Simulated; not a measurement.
# Cu2O4H4, PBE: a self-consistent calculation at fixed positions

Program: an electronic-structure code (development build), plane waves with its own PAW datasets. The cell matches entry 9007849 of the Crystallography Open Database, at 1.043 times its volume per atom.

## Input

Lengths are in Å, energies in eV and positions fractional. Keys for the starting density, mixing and convergence are left out.

```yaml
crystal:
  lattice:
    - [2.989006, 0.0, 0.0]
    - [1.494503, -5.371813, 0.0]
    - [0.0, 0.0, -5.331143]
  atoms:
    - { symbol: Cu, position: [0.182, 0.636, 0.75] }
    - { symbol: Cu, position: [0.818, 0.364, 0.25] }
    - { symbol: O, position: [0.5583, 0.8834, 0.7466] }
    - { symbol: O, position: [0.4417, 0.1166, 0.2466] }
    - { symbol: O, position: [0.7994, 0.4012, 0.8033] }
    - { symbol: O, position: [0.2006, 0.5988, 0.3033] }
    - { symbol: H, position: [0.5058, 0.9884, 0.5882] }
    - { symbol: H, position: [0.4942, 0.0116, 0.0882] }
    - { symbol: H, position: [0.9001, 0.1998, 0.8086] }
    - { symbol: H, position: [0.0999, 0.8002, 0.3086] }
kpoints:
  mp_grid: { grid: [6, 4, 4], shift: [0.5, 0.0, 0.0] }
magnetization:
  spin_polarized: false
scf:
  occupations: { method: methfessel_paxton, width: 0.0391 }
  lower_state_search: "off"
hamiltonian:
  pseudopotentials: { kind: paw }
  xc: pbe
basis:
  ecutwfc: 420
```

## Result

- Free energy: -15580.4099 eV per cell, -1558.0410 eV per atom (its zero depends on the PAW datasets)
- Energy extrapolated to zero smearing: -15580.4102 eV per cell
- Valence electrons: 66
- k-points at the start of the run: 36
- Spin: not polarised

Electrons near each atom are the smooth valence density's integral over a sphere (radii in Å: Cu 1.40, O 0.95, H 0.66). The spheres may overlap, only waves up to 11 Å⁻¹ are summed, and the values aren't ionic charges.

| Atom | Electrons |
|---|---|
| Cu 1 | 18.84 |
| Cu 2 | 18.84 |
| O 3 | 5.78 |
| O 4 | 5.78 |
| O 5 | 5.72 |
| O 6 | 5.72 |
| H 7 | 0.93 |
| H 8 | 0.93 |
| H 9 | 0.79 |
| H 10 | 0.79 |

Long-wave Fourier components of the smooth valence density, as its integral over the cell times exp(-iG·r), in electrons:

| h k l | d, Å | Re | Im |
|---|---|---|---|
| 0 1 0 | 5.372 | -21.4 | 0.00 |
| 0 1 1 | 3.784 | -23.9 | -2.60 |
| 0 1 -1 | 3.784 | 23.9 | -2.60 |
| 1 0 0 | 2.880 | 6.09 | 0.00 |
| 1 1 0 | 2.880 | 6.09 | 0.00 |
| 0 2 0 | 2.686 | -0.07 | 0.00 |
| 0 0 2 | 2.666 | -42.1 | 4.47 |
| 1 0 1 | 2.534 | 13.9 | 2.51 |
| 1 0 -1 | 2.534 | -13.9 | 2.51 |
| 1 1 1 | 2.534 | -13.9 | -2.51 |
| 1 1 -1 | 2.534 | 13.9 | -2.51 |
| 0 2 1 | 2.399 | 11.8 | 1.88 |
| 0 2 -1 | 2.399 | -11.8 | 1.88 |
| 0 1 2 | 2.388 | 16.1 | -4.44 |

This state isn't known to be the ground state.
